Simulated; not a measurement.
# Rh6EuAs4, r2SCAN: a self-consistent calculation at fixed positions

Program: an electronic-structure code (development build), plane waves with its own PAW datasets. The cell is a known structure type with other elements put in, at an estimated volume. It was generated, and needn't be a real material.

## Input

Lengths are in Å, energies in eV and positions fractional. Keys for the starting density, mixing and convergence are left out.

```yaml
crystal:
  lattice:
    - [7.24811, 0.0, 0.0]
    - [-3.624055, 6.277048, 0.0]
    - [0.0, 0.0, 3.779566]
  atoms:
    - { symbol: Rh, position: [0.535, 0.465, 0.0] }
    - { symbol: Rh, position: [0.93, 0.465, 0.0] }
    - { symbol: Rh, position: [0.535, 0.07, 0.0] }
    - { symbol: Eu, position: [0.0, 0.0, 0.0] }
    - { symbol: As, position: [0.812, 0.188, 0.5] }
    - { symbol: As, position: [0.376, 0.188, 0.5] }
    - { symbol: As, position: [0.812, 0.624, 0.5] }
    - { symbol: As, position: [0.3333, 0.6667, 0.0] }
    - { symbol: Rh, position: [0.2002, 0.7998, 0.5] }
    - { symbol: Rh, position: [0.5996, 0.7998, 0.5] }
    - { symbol: Rh, position: [0.2002, 0.4004, 0.5] }
kpoints:
  mp_grid: { grid: [3, 3, 5], shift: [0.0, 0.0, 0.0] }
magnetization:
  spin_polarized: false
scf:
  occupations: { method: cold, width: 0.03 }
hamiltonian:
  pseudopotentials: { kind: paw }
  xc: r2scan
basis:
  ecutwfc: 500
```

## Result

- Free energy: -66730.9144 eV per cell, -6066.4468 eV per atom (its zero depends on the PAW datasets)
- Energy extrapolated to zero smearing: -66730.9146 eV per cell
- Valence electrons: 179
- k-points at the start of the run: 23 (the crystal's symmetry wasn't imposed)
- Spin: not polarised

Electrons near each atom are the smooth valence density's integral over a sphere (radii in Å: Rh 1.40, Eu 1.40, As 1.40). The spheres may overlap, only waves up to 11 Å⁻¹ are summed, and the values aren't ionic charges.

| Atom | Electrons |
|---|---|
| Rh 1 | 16.42 |
| Rh 2 | 16.43 |
| Rh 3 | 16.43 |
| Eu 4 | 14.78 |
| As 5 | 14.48 |
| As 6 | 14.49 |
| As 7 | 14.49 |
| As 8 | 14.65 |
| Rh 9 | 16.53 |
| Rh 10 | 16.53 |
| Rh 11 | 16.53 |

Long-wave Fourier components of the smooth valence density, as its integral over the cell times exp(-iG·r), in electrons:

| h k l | d, Å | Re | Im |
|---|---|---|---|
| 0 1 0 | 6.277 | -10.4 | 3.10 |
| 1 0 0 | 6.277 | -10.4 | -3.10 |
| 1 -1 0 | 6.277 | -10.4 | 3.10 |
| 0 0 1 | 3.780 | -11.5 | 0.00 |
| 1 1 0 | 3.624 | -1.82 | 0.00 |
| 1 -2 0 | 3.624 | -1.83 | 0.01 |
| 2 -1 0 | 3.624 | -1.83 | 0.01 |
| 0 1 1 | 3.238 | -5.36 | -3.68 |
| 0 1 -1 | 3.238 | -5.35 | -3.68 |
| 1 0 1 | 3.238 | -5.36 | 3.68 |
| 1 0 -1 | 3.238 | -5.35 | 3.68 |
| 1 -1 1 | 3.238 | -5.36 | -3.68 |
| 1 -1 -1 | 3.238 | -5.36 | -3.68 |
| 0 2 0 | 3.139 | 2.87 | -9.13 |

This state isn't known to be the ground state.
